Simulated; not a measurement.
# Se4CrNb2, r2SCAN +U with spin-orbit coupling: a self-consistent calculation at fixed positions

Program: an electronic-structure code (development build), plane waves with its own PAW datasets. The cell matches entry 1527788 of the Crystallography Open Database, at 1.018 times its volume per atom.

## Input

Lengths are in Å, energies in eV and positions fractional. Keys for the starting density, mixing and convergence are left out.

```yaml
crystal:
  lattice:
    - [0.0, 3.501263, 0.0]
    - [3.997364, -1.750631, 5.526724]
    - [3.05847, 0.0, -5.526724]
  atoms:
    - { symbol: Se, position: [0.6353, 0.2706, 0.9746] }
    - { symbol: Se, position: [0.3647, 0.7294, 0.0254] }
    - { symbol: Cr, position: [0.0, 0.0, 0.0], spin: 3, spin_axis: [0.0, 1.0, 0.0] }
    - { symbol: Se, position: [0.899, 0.798, 0.554] }
    - { symbol: Se, position: [0.101, 0.202, 0.446] }
    - { symbol: Nb, position: [0.2575, 0.515, 0.32], spin: 1, spin_axis: [0.0, 1.0, 0.0] }
    - { symbol: Nb, position: [0.7425, 0.485, 0.68], spin: 1, spin_axis: [0.0, 1.0, 0.0] }
kpoints:
  mp_grid: { grid: [5, 3, 3], shift: [0.0, 0.0, 0.0] }
magnetization:
  noncollinear: true
  spin_orbit: true
scf:
  occupations: { method: fermi_dirac }
hamiltonian:
  pseudopotentials: { kind: paw_fr }
  xc: r2scan
  hubbard:
    projectors: all-electron-ortho-atomic
    sites: [{ species: Nb, l: d, u_eff: 1.17 }]
basis:
  ecutwfc: 500
```

## Result

- Free energy: -34401.5312 eV per cell, -4914.5045 eV per atom (its zero depends on the PAW datasets)
- Energy extrapolated to zero smearing: -34401.4844 eV per cell
- Valence electrons: 104
- k-points at the start of the run: 23
- Spin: spinor wavefunctions
- Total spin moment of the cell: about (0.0, 3.1, 0.0) μB

Electrons near each atom are the smooth valence density's integral over a sphere (radii in Å: Se 1.40, Cr 1.40, Nb 1.40). The spheres may overlap, only waves up to 11 Å⁻¹ are summed, and the values aren't ionic charges. The spin moments are the program's own, under a smooth weight round each atom that overlaps its neighbours', so an atom can show some of a neighbour's spin and they needn't add up to the total.

| Atom | Electrons | Spin moment (x, y, z), μB |
|---|---|---|
| Se 1 | 15.22 | 0.00, -0.03, 0.00 |
| Se 2 | 15.22 | 0.00, -0.03, 0.00 |
| Cr 3 | 13.23 | 0.00, 3.04, 0.00 |
| Se 4 | 15.33 | 0.00, -0.01, 0.00 |
| Se 5 | 15.33 | 0.00, -0.01, 0.00 |
| Nb 6 | 11.38 | 0.00, -0.07, 0.00 |
| Nb 7 | 11.38 | 0.00, -0.07, 0.00 |

Eigenvalues of the Hubbard occupation matrices (spin and orbital together):

- Nb 6 4d: 0.32 0.32 0.34 0.34 0.36 0.38 0.49 0.55 0.57 0.58
- Nb 7 4d: 0.32 0.32 0.34 0.34 0.36 0.38 0.49 0.55 0.57 0.58

Long-wave Fourier components of the smooth valence density, as the integral over the cell of the density times exp(-iG·r), in electrons:

| h k l | d, Å | Re | Im |
|---|---|---|---|
| 0 1 0 | 6.174 | -4.35 | 0.00 |
| 0 0 1 | 5.717 | 4.39 | 0.00 |
| 0 1 -1 | 5.527 | 12.3 | 0.00 |
| 0 1 1 | 3.515 | 4.82 | 0.00 |
| 0 2 -1 | 3.383 | 7.31 | 0.00 |
| 1 -1 0 | 3.369 | 12.7 | 0.00 |
| 1 0 0 | 3.369 | 12.7 | 0.00 |
| 0 1 -2 | 3.155 | 1.53 | 0.00 |
| 0 2 0 | 3.087 | -16.6 | 0.00 |
| 1 0 -1 | 3.062 | -1.93 | 0.00 |
| 1 -1 1 | 3.062 | -1.93 | 0.00 |
| 0 0 2 | 2.859 | 37.6 | 0.00 |
| 1 -1 -1 | 2.765 | -37.6 | 0.00 |
| 1 0 1 | 2.765 | -37.6 | 0.00 |

This state isn't known to be the ground state.
